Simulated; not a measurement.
# Rh4Si4Hf4, r2SCAN: a self-consistent calculation at fixed positions

Program: an electronic-structure code (development build), plane waves with its own PAW datasets. The cell is a known structure type with other elements put in, at an estimated volume. It was generated, and needn't be a real material.

## Input

Lengths are in Å, energies in eV and positions fractional. Keys for the starting density, mixing and convergence are left out.

```yaml
crystal:
  lattice:
    - [6.611275, 0.0, 0.0]
    - [0.0, 3.881117, 0.0]
    - [0.0, 0.0, 7.551743]
  atoms:
    - { symbol: Rh, position: [0.1456, 0.25, 0.5617] }
    - { symbol: Rh, position: [0.3544, 0.75, 0.0617] }
    - { symbol: Rh, position: [0.6456, 0.25, 0.9383] }
    - { symbol: Rh, position: [0.8544, 0.75, 0.4383] }
    - { symbol: Si, position: [0.7693, 0.25, 0.6284] }
    - { symbol: Si, position: [0.7307, 0.75, 0.1284] }
    - { symbol: Si, position: [0.2693, 0.25, 0.8716] }
    - { symbol: Si, position: [0.2307, 0.75, 0.3716] }
    - { symbol: Hf, position: [0.0257, 0.25, 0.1735] }
    - { symbol: Hf, position: [0.4743, 0.75, 0.6735] }
    - { symbol: Hf, position: [0.5257, 0.25, 0.3265] }
    - { symbol: Hf, position: [0.9743, 0.75, 0.8265] }
kpoints:
  mp_grid: { grid: [3, 5, 3], shift: [0.5, 0.5, 0.0] }
magnetization:
  spin_polarized: false
scf:
  occupations: { method: fermi_dirac }
  lower_state_search: "off"
hamiltonian:
  pseudopotentials: { kind: paw }
  xc: r2scan
basis:
  ecutwfc: 500
```

## Result

- Free energy: -91162.8111 eV per cell, -7596.9009 eV per atom (its zero depends on the PAW datasets)
- Energy extrapolated to zero smearing: -91162.6786 eV per cell
- Valence electrons: 188
- k-points at the start of the run: 12
- Spin: not polarised

Electrons near each atom are the smooth valence density's integral over a sphere (radii in Å: Rh 1.40, Si 1.40, Hf 1.40). The spheres may overlap, only waves up to 11 Å⁻¹ are summed, and the values aren't ionic charges.

| Atom | Electrons |
|---|---|
| Rh 1 | 16.50 |
| Rh 2 | 16.50 |
| Rh 3 | 16.50 |
| Rh 4 | 16.50 |
| Si 5 | 3.83 |
| Si 6 | 3.83 |
| Si 7 | 3.83 |
| Si 8 | 3.83 |
| Hf 9 | 23.94 |
| Hf 10 | 23.94 |
| Hf 11 | 23.94 |
| Hf 12 | 23.94 |

Long-wave Fourier components of the smooth valence density, as its integral over the cell times exp(-iG·r), in electrons:

| h k l | d, Å | Re | Im |
|---|---|---|---|
| 1 0 1 | 4.974 | 7.19 | 0.00 |
| 1 0 -1 | 4.974 | 7.19 | 0.00 |
| 0 0 2 | 3.776 | -9.54 | 0.00 |
| 0 1 1 | 3.452 | -44.4 | 0.00 |
| 0 1 -1 | 3.452 | 44.4 | 0.00 |
| 2 0 0 | 3.306 | 52.6 | 0.00 |
| 1 0 2 | 3.279 | -29.8 | 0.00 |
| 1 0 -2 | 3.279 | 29.8 | 0.00 |
| 1 1 1 | 3.060 | 23.6 | 0.00 |
| 1 1 -1 | 3.060 | 23.6 | 0.00 |
| 1 -1 1 | 3.060 | -23.6 | 0.00 |
| 1 -1 -1 | 3.060 | -23.6 | 0.00 |
| 2 0 1 | 3.028 | -4.60 | 0.00 |
| 2 0 -1 | 3.028 | 4.60 | 0.00 |

This state isn't known to be the ground state.
